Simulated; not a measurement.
# Cu4Sb4Se8, r2SCAN: a self-consistent calculation at fixed positions

Program: an electronic-structure code (development build), plane waves with its own PAW datasets. The cell is a known structure type with other elements put in, at an estimated volume. It was generated, and needn't be a real material.

## Input

Lengths are in Å, energies in eV and positions fractional. Keys for the starting density, mixing and convergence are left out.

```yaml
crystal:
  lattice:
    - [6.271652, 0.0, 0.0]
    - [0.0, 3.955789, 0.0]
    - [0.0, 0.0, 15.105949]
  atoms:
    - { symbol: Cu, position: [0.7478, 0.75, 0.1724] }
    - { symbol: Cu, position: [0.7522, 0.25, 0.6724] }
    - { symbol: Cu, position: [0.2478, 0.75, 0.3276] }
    - { symbol: Cu, position: [0.2522, 0.25, 0.8276] }
    - { symbol: Sb, position: [0.226, 0.25, 0.06333] }
    - { symbol: Sb, position: [0.274, 0.75, 0.56333] }
    - { symbol: Sb, position: [0.726, 0.25, 0.43667] }
    - { symbol: Sb, position: [0.774, 0.75, 0.93667] }
    - { symbol: Se, position: [0.6221, 0.25, 0.095] }
    - { symbol: Se, position: [0.8779, 0.75, 0.595] }
    - { symbol: Se, position: [0.1221, 0.25, 0.405] }
    - { symbol: Se, position: [0.3779, 0.75, 0.905] }
    - { symbol: Se, position: [0.1294, 0.75, 0.1756] }
    - { symbol: Se, position: [0.3706, 0.25, 0.6756] }
    - { symbol: Se, position: [0.6294, 0.75, 0.3244] }
    - { symbol: Se, position: [0.8706, 0.25, 0.8244] }
kpoints:
  mp_grid: { grid: [3, 5, 2], shift: [0.5, 0.5, 0.5] }
magnetization:
  spin_polarized: false
scf:
  occupations: { method: fermi_dirac }
  lower_state_search: "off"
hamiltonian:
  pseudopotentials: { kind: paw }
  xc: r2scan
basis:
  ecutwfc: 500
```

## Result

- Free energy: -96350.3193 eV per cell, -6021.8950 eV per atom (its zero depends on the PAW datasets)
- Energy extrapolated to zero smearing: -96350.3169 eV per cell
- Valence electrons: 264
- k-points at the start of the run: 6
- Spin: not polarised

Electrons near each atom are the smooth valence density's integral over a sphere (radii in Å: Cu 1.40, Sb 1.40, Se 1.40). The spheres may overlap, only waves up to 11 Å⁻¹ are summed, and the values aren't ionic charges.

| Atom | Electrons |
|---|---|
| Cu 1 | 18.60 |
| Cu 2 | 18.60 |
| Cu 3 | 18.60 |
| Cu 4 | 18.60 |
| Sb 5 | 13.00 |
| Sb 6 | 13.00 |
| Sb 7 | 13.00 |
| Sb 8 | 13.00 |
| Se 9 | 15.12 |
| Se 10 | 15.12 |
| Se 11 | 15.12 |
| Se 12 | 15.12 |
| Se 13 | 15.12 |
| Se 14 | 15.12 |
| Se 15 | 15.12 |
| Se 16 | 15.12 |

Long-wave Fourier components of the smooth valence density, as its integral over the cell times exp(-iG·r), in electrons:

| h k l | d, Å | Re | Im |
|---|---|---|---|
| 0 0 2 | 7.553 | -16.4 | 0.00 |
| 1 0 1 | 5.792 | -9.82 | 0.00 |
| 1 0 -1 | 5.792 | -9.82 | 0.00 |
| 1 0 2 | 4.825 | 26.5 | 0.00 |
| 1 0 -2 | 4.825 | -26.5 | 0.00 |
| 1 0 3 | 3.926 | -22.7 | 0.00 |
| 1 0 -3 | 3.926 | -22.7 | 0.00 |
| 0 1 1 | 3.827 | 56.8 | 0.00 |
| 0 1 -1 | 3.827 | -56.8 | 0.00 |
| 0 0 4 | 3.776 | -74.8 | 0.00 |
| 1 1 1 | 3.267 | -21.3 | 0.00 |
| 1 1 -1 | 3.267 | -21.3 | 0.00 |
| 1 -1 1 | 3.267 | 21.3 | 0.00 |
| 1 -1 -1 | 3.267 | 21.3 | 0.00 |

This state isn't known to be the ground state.
